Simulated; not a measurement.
# Ba5Cd2P4O2Ga, a composed functional: a self-consistent calculation at fixed positions

Program: an electronic-structure code (development build), plane waves with its own PAW datasets. The cell is a crystal's, with a point defect. It was generated, and needn't be a real material.

## Input

Lengths are in Å, energies in eV and positions fractional. Keys for the starting density, mixing and convergence are left out.

```yaml
crystal:
  lattice:
    - [-0.036089, 4.924729, 0.027855]
    - [8.577108, -2.525517, -0.011981]
    - [-0.362641, 2.413929, -9.030458]
  atoms:
    - { symbol: Ba, position: [0.024297, 0.355602, 0.302867] }
    - { symbol: Ba, position: [0.978738, 0.651982, 0.70245] }
    - { symbol: Ba, position: [0.283041, 0.945574, 0.344772] }
    - { symbol: Ba, position: [0.700286, 0.051877, 0.641716] }
    - { symbol: Ba, position: [0.011223, 0.997172, 0.999475] }
    - { symbol: Cd, position: [0.261341, 0.390881, 0.864467] }
    - { symbol: Cd, position: [0.738379, 0.58562, 0.122244] }
    - { symbol: P, position: [0.360135, 0.71366, 0.984764] }
    - { symbol: P, position: [0.635077, 0.280187, 0.012835] }
    - { symbol: P, position: [0.384503, 0.340341, 0.55763] }
    - { symbol: P, position: [0.627558, 0.651165, 0.43544] }
    - { symbol: O, position: [0.130091, 0.942034, 0.678181] }
    - { symbol: O, position: [0.86027, 0.040408, 0.316741] }
    - { symbol: Ga, position: [0.20759, 0.618743, 0.162252] }
kpoints:
  mp_grid: { grid: [4, 2, 2], shift: [0.0, 0.5, 0.5] }
magnetization:
  spin_polarized: false
scf:
  occupations: { method: fermi_dirac }
  lower_state_search: "off"
hamiltonian:
  pseudopotentials: { kind: paw }
  xc: { exchange: { slater: 0.86, b88: 0.14 }, correlation: pbesol }
basis:
  ecutwfc: 420
```

## Result

- Free energy: -52698.2405 eV per cell, -3764.1600 eV per atom (its zero depends on the PAW datasets)
- Energy extrapolated to zero smearing: -52698.1773 eV per cell
- Valence electrons: 135
- k-points at the start of the run: 8
- Spin: not polarised

Electrons near each atom are the smooth valence density's integral over a sphere (radii in Å: Ba 1.40, Cd 1.40, P 1.39, O 0.95, Ga 1.40). The spheres may overlap, only waves up to 11 Å⁻¹ are summed, and the values aren't ionic charges.

| Atom | Electrons |
|---|---|
| Ba 1 | 7.44 |
| Ba 2 | 7.36 |
| Ba 3 | 7.38 |
| Ba 4 | 7.34 |
| Ba 5 | 7.33 |
| Cd 6 | 18.63 |
| Cd 7 | 18.87 |
| P 8 | 4.99 |
| P 9 | 4.13 |
| P 10 | 4.07 |
| P 11 | 4.03 |
| O 12 | 5.50 |
| O 13 | 5.49 |
| Ga 14 | 13.03 |

Long-wave Fourier components of the smooth valence density, as its integral over the cell times exp(-iG·r), in electrons:

| h k l | d, Å | Re | Im |
|---|---|---|---|
| 0 0 1 | 9.044 | 21.2 | -10.0 |
| 0 1 0 | 8.552 | -21.1 | 6.98 |
| 0 1 -1 | 6.337 | -38.1 | -4.03 |
| 0 1 1 | 6.098 | -12.1 | 10.9 |
| 1 -1 0 | 4.595 | 11.9 | 2.88 |
| 1 -1 1 | 4.595 | 7.15 | 10.3 |
| 1 0 0 | 4.585 | 13.5 | -10.9 |
| 1 0 1 | 4.537 | 14.6 | -7.97 |
| 0 0 2 | 4.522 | -9.59 | -9.65 |
| 0 2 0 | 4.276 | 23.5 | -7.85 |
| 0 1 -2 | 4.062 | -22.0 | -10.1 |
| 0 1 2 | 3.936 | 25.9 | 4.85 |
| 0 2 -1 | 3.924 | 25.0 | -0.80 |
| 0 2 1 | 3.810 | -20.5 | -10.5 |

This state isn't known to be the ground state.
